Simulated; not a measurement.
# Sr2MnO4, r2SCAN: a self-consistent calculation at fixed positions

Program: an electronic-structure code (development build), plane waves with its own PAW datasets. The cell is a known structure type with other elements put in, at an estimated volume. It was generated, and needn't be a real material.

## Input

Lengths are in Å, energies in eV and positions fractional. Keys for the starting density, mixing and convergence are left out.

```yaml
crystal:
  lattice:
    - [0.0, 3.89094927, 0.0]
    - [3.89094927, 0.0, 0.0]
    - [1.94547514, 1.94547514, -6.38718506]
  atoms:
    - { symbol: Sr, position: [0.35438, 0.35438, 0.29124] }
    - { symbol: Sr, position: [0.64562, 0.64562, 0.70876] }
    - { symbol: Mn, position: [0.0, 0.0, 0.0] }
    - { symbol: O, position: [0.5, 0.0, 0.0] }
    - { symbol: O, position: [0.0, 0.5, 0.0] }
    - { symbol: O, position: [0.15778, 0.15778, 0.68444] }
    - { symbol: O, position: [0.84222, 0.84222, 0.31556] }
kpoints:
  mp_grid: { grid: [5, 5, 3], shift: [0.5, 0.5, 0.0] }
magnetization:
  spin_polarized: false
scf:
  occupations: { method: fermi_dirac }
  lower_state_search: "off"
hamiltonian:
  pseudopotentials: { kind: paw }
  xc: r2scan
basis:
  ecutwfc: 500
```

## Result

- Free energy: -13295.2082 eV per cell, -1899.3155 eV per atom (its zero depends on the PAW datasets)
- Energy extrapolated to zero smearing: -13295.0956 eV per cell
- Valence electrons: 59
- k-points at the start of the run: 24
- Spin: not polarised

Electrons near each atom are the smooth valence density's integral over a sphere (radii in Å: Sr 1.40, Mn 1.40, O 0.95). The spheres may overlap, only waves up to 11 Å⁻¹ are summed, and the values aren't ionic charges.

| Atom | Electrons |
|---|---|
| Sr 1 | 8.05 |
| Sr 2 | 8.05 |
| Mn 3 | 15.29 |
| O 4 | 5.70 |
| O 5 | 5.70 |
| O 6 | 5.63 |
| O 7 | 5.63 |

Long-wave Fourier components of the smooth valence density, as its integral over the cell times exp(-iG·r), in electrons:

| h k l | d, Å | Re | Im |
|---|---|---|---|
| 0 0 1 | 6.387 | 16.2 | 0.00 |
| 0 1 0 | 3.722 | 9.91 | 0.00 |
| 0 1 1 | 3.722 | 9.91 | 0.00 |
| 1 0 0 | 3.722 | 9.91 | 0.00 |
| 1 0 1 | 3.722 | 9.91 | 0.00 |
| 0 0 2 | 3.194 | 4.72 | 0.00 |
| 0 1 2 | 2.872 | 9.29 | 0.00 |
| 0 1 -1 | 2.872 | 9.29 | 0.00 |
| 1 0 2 | 2.872 | 9.29 | 0.00 |
| 1 0 -1 | 2.872 | 9.29 | 0.00 |
| 1 -1 0 | 2.751 | 18.1 | 0.00 |
| 1 1 1 | 2.751 | 18.1 | 0.00 |
| 1 1 2 | 2.527 | -3.94 | 0.00 |
| 1 -1 1 | 2.527 | -3.94 | 0.00 |

This state isn't known to be the ground state.
